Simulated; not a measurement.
# Ga13Cs2, PBEsol: a self-consistent calculation at fixed positions

Program: an electronic-structure code (development build), plane waves with its own PAW datasets. The cell is a crystal's, with a point defect. It was generated, and needn't be a real material.

## Input

Lengths are in Å, energies in eV and positions fractional. Keys for the starting density, mixing and convergence are left out.

```yaml
crystal:
  lattice:
    - [6.415471, 0.061705, 0.128691]
    - [-3.154297, 5.7204, -0.057763]
    - [-3.001714, 1.897348, 9.632147]
  atoms:
    - { symbol: Ga, position: [0.475754, 0.506658, 0.364364] }
    - { symbol: Ga, position: [0.225564, 0.784036, 0.254189] }
    - { symbol: Ga, position: [0.224569, 0.209866, 0.232035] }
    - { symbol: Ga, position: [0.816966, 0.795538, 0.243253] }
    - { symbol: Ga, position: [0.761255, 0.209131, 0.784408] }
    - { symbol: Ga, position: [0.190247, 0.201188, 0.778931] }
    - { symbol: Ga, position: [0.817222, 0.803649, 0.749851] }
    - { symbol: Ga, position: [0.821089, 0.196679, 0.07081] }
    - { symbol: Ga, position: [0.798284, 0.549983, 0.071194] }
    - { symbol: Ga, position: [0.435208, 0.192034, 0.032032] }
    - { symbol: Ga, position: [0.204029, 0.833113, 0.940312] }
    - { symbol: Ga, position: [0.580863, 0.80247, 0.947958] }
    - { symbol: Ga, position: [0.16927, 0.440738, 0.935415] }
    - { symbol: Cs, position: [0.812017, 0.198651, 0.416841] }
    - { symbol: Cs, position: [0.199138, 0.81914, 0.567442] }
kpoints:
  mp_grid: { grid: [3, 3, 2], shift: [0.5, 0.5, 0.0] }
magnetization:
  spin_polarized: false
scf:
  occupations: { method: fermi_dirac }
  lower_state_search: "off"
hamiltonian:
  pseudopotentials: { kind: paw }
  xc: pbesol
basis:
  ecutwfc: 420
```

## Result

- Free energy: -59832.0087 eV per cell, -3988.8006 eV per atom (its zero depends on the PAW datasets)
- Energy extrapolated to zero smearing: -59831.9129 eV per cell
- Valence electrons: 187
- k-points at the start of the run: 10
- Spin: not polarised

Electrons near each atom are the smooth valence density's integral over a sphere (radii in Å: Ga 1.40, Cs 1.40). The spheres may overlap, only waves up to 11 Å⁻¹ are summed, and the values aren't ionic charges.

| Atom | Electrons |
|---|---|
| Ga 1 | 11.97 |
| Ga 2 | 11.89 |
| Ga 3 | 12.06 |
| Ga 4 | 12.09 |
| Ga 5 | 11.89 |
| Ga 6 | 12.04 |
| Ga 7 | 11.86 |
| Ga 8 | 12.29 |
| Ga 9 | 12.19 |
| Ga 10 | 12.27 |
| Ga 11 | 12.28 |
| Ga 12 | 12.13 |
| Ga 13 | 12.19 |
| Cs 14 | 6.71 |
| Cs 15 | 6.70 |

Long-wave Fourier components of the smooth valence density, as its integral over the cell times exp(-iG·r), in electrons:

| h k l | d, Å | Re | Im |
|---|---|---|---|
| 0 0 1 | 9.689 | 53.7 | -10.2 |
| 0 1 0 | 5.639 | 7.52 | -1.29 |
| 1 0 0 | 5.579 | 7.60 | -1.52 |
| 1 -1 -1 | 5.423 | 2.34 | 6.25 |
| 0 1 1 | 5.350 | 8.11 | 4.36 |
| 1 -1 0 | 5.248 | 11.3 | -1.71 |
| 1 0 -1 | 5.200 | 5.88 | -6.00 |
| 0 0 2 | 4.844 | -10.8 | 18.0 |
| 1 0 1 | 4.537 | -3.83 | 9.71 |
| 0 1 -1 | 4.505 | -4.40 | -17.7 |
| 1 -1 -2 | 4.344 | -12.5 | -5.64 |
| 0 1 2 | 4.092 | -19.8 | -9.33 |
| 1 -1 1 | 4.085 | -24.2 | -7.88 |
| 1 0 -2 | 3.980 | -34.6 | 9.89 |

This state isn't known to be the ground state.
